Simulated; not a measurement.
# O6W2, r2SCAN: a self-consistent calculation at fixed positions

Program: an electronic-structure code (development build), plane waves with its own PAW datasets. The cell matches entry 1521534 of the Crystallography Open Database, at 1.000 times its volume per atom.

## Input

Lengths are in Å, energies in eV and positions fractional. Keys for the starting density, mixing and convergence are left out.

```yaml
crystal:
  lattice:
    - [5.558, 0.0, 0.0]
    - [0.0, 5.558, 0.0]
    - [0.0, 0.0, 3.745]
  atoms:
    - { symbol: O, position: [0.25, 0.25, 0.478] }
    - { symbol: O, position: [0.75, 0.75, 0.522] }
    - { symbol: W, position: [0.25, 0.25, 0.9271], spin: 1.0 }
    - { symbol: W, position: [0.75, 0.75, 0.0729], spin: 1.0 }
    - { symbol: O, position: [0.0, 0.0, 0.0] }
    - { symbol: O, position: [0.5, 0.0, 0.0] }
    - { symbol: O, position: [0.5, 0.5, 0.0] }
    - { symbol: O, position: [0.0, 0.5, 0.0] }
kpoints:
  mp_grid: { grid: [3, 3, 5], shift: [0.0, 0.0, 0.0] }
magnetization:
  spin_polarized: true
scf:
  occupations: { method: tetrahedron }
hamiltonian:
  pseudopotentials: { kind: paw }
  xc: r2scan
basis:
  ecutwfc: 500
```

## Result

- Free energy: -24207.6068 eV per cell, -3025.9508 eV per atom (its zero depends on the PAW datasets)
- Valence electrons: 64
- k-points at the start of the run: 9
- Spin: collinear, with every site's spin moment under 0.01 μB

Electrons near each atom are the smooth valence density's integral over a sphere (radii in Å: O 0.95, W 1.40). The spheres may overlap, only waves up to 11 Å⁻¹ are summed, and the values aren't ionic charges.

| Atom | Electrons |
|---|---|
| O 1 | 5.95 |
| O 2 | 5.95 |
| W 3 | 13.38 |
| W 4 | 13.38 |
| O 5 | 5.73 |
| O 6 | 5.73 |
| O 7 | 5.73 |
| O 8 | 5.73 |

Long-wave Fourier components of the smooth valence density, as its integral over the cell times exp(-iG·r), in electrons:

| h k l | d, Å | Re | Im |
|---|---|---|---|
| 1 1 0 | 3.930 | -27.9 | 0.00 |
| 1 -1 0 | 3.930 | 27.9 | 0.00 |
| 0 0 1 | 3.745 | 25.6 | 0.00 |
| 0 1 1 | 3.106 | 5.29 | 0.00 |
| 0 1 -1 | 3.106 | -5.29 | 0.00 |
| 1 0 1 | 3.106 | 5.29 | 0.00 |
| 1 0 -1 | 3.106 | -5.29 | 0.00 |
| 0 2 0 | 2.779 | -4.38 | 0.00 |
| 2 0 0 | 2.779 | -4.38 | 0.00 |
| 1 1 1 | 2.711 | -2.93 | 0.00 |
| 1 1 -1 | 2.711 | -2.93 | 0.00 |
| 1 -1 1 | 2.711 | 2.93 | 0.00 |
| 1 -1 -1 | 2.711 | 2.93 | 0.00 |
| 0 2 1 | 2.232 | 12.2 | 0.00 |

This state isn't known to be the ground state.
